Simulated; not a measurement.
# Mo2Ta2N, r2SCAN: a self-consistent calculation at fixed positions

Program: an electronic-structure code (development build), plane waves with its own PAW datasets. The cell is a crystal's, with a point defect. It was generated, and needn't be a real material.

## Input

Lengths are in Å, energies in eV and positions fractional. Keys for the starting density, mixing and convergence are left out.

```yaml
crystal:
  lattice:
    - [3.012164, -0.006114, -0.005788]
    - [-0.006114, 3.016529, -0.003041]
    - [-0.014654, -0.007699, 7.637483]
  atoms:
    - { symbol: Mo, position: [0.053907, 0.480354, 0.89389] }
    - { symbol: Mo, position: [0.476893, 0.0339, 0.108749] }
    - { symbol: Ta, position: [0.042119, 0.531341, 0.33679] }
    - { symbol: Ta, position: [0.552405, 0.021098, 0.666939] }
    - { symbol: "N", position: [0.999952, 0.46639, 0.626472] }
kpoints:
  mp_grid: { grid: [6, 6, 3], shift: [0.0, 0.0, 0.0] }
magnetization:
  spin_polarized: false
scf:
  occupations: { method: fermi_dirac, width: 0.0141 }
  lower_state_search: "off"
hamiltonian:
  pseudopotentials: { kind: paw }
  xc: r2scan
basis:
  ecutwfc: 500
```

## Result

- Free energy: -30209.5754 eV per cell, -6041.9151 eV per atom (its zero depends on the PAW datasets)
- Energy extrapolated to zero smearing: -30209.5739 eV per cell
- Valence electrons: 59
- k-points at the start of the run: 56
- Spin: not polarised

Electrons near each atom are the smooth valence density's integral over a sphere (radii in Å: Mo 1.40, Ta 1.40, N 1.02). The spheres may overlap, only waves up to 11 Å⁻¹ are summed, and the values aren't ionic charges.

| Atom | Electrons |
|---|---|
| Mo 1 | 13.25 |
| Mo 2 | 13.05 |
| Ta 3 | 11.37 |
| Ta 4 | 11.85 |
| N 5 | 5.30 |

Long-wave Fourier components of the smooth valence density, as its integral over the cell times exp(-iG·r), in electrons:

| h k l | d, Å | Re | Im |
|---|---|---|---|
| 0 0 1 | 7.637 | 4.80 | 3.27 |
| 0 0 2 | 3.819 | -4.03 | -3.69 |
| 0 1 0 | 3.017 | -3.29 | -2.97 |
| 1 0 0 | 3.012 | 3.09 | -3.29 |
| 0 1 -1 | 2.808 | 0.28 | -0.85 |
| 1 0 -1 | 2.806 | -0.27 | -3.87 |
| 0 1 1 | 2.804 | 3.89 | -2.37 |
| 1 0 1 | 2.798 | -4.86 | -1.90 |
| 0 0 3 | 2.546 | 6.99 | 1.83 |
| 0 1 -2 | 2.369 | 2.04 | 16.0 |
| 1 0 -2 | 2.369 | -3.23 | -16.8 |
| 0 1 2 | 2.365 | -2.84 | -16.9 |
| 1 0 2 | 2.361 | 3.68 | 15.0 |
| 1 -1 0 | 2.136 | -19.0 | 2.00 |

This state isn't known to be the ground state.
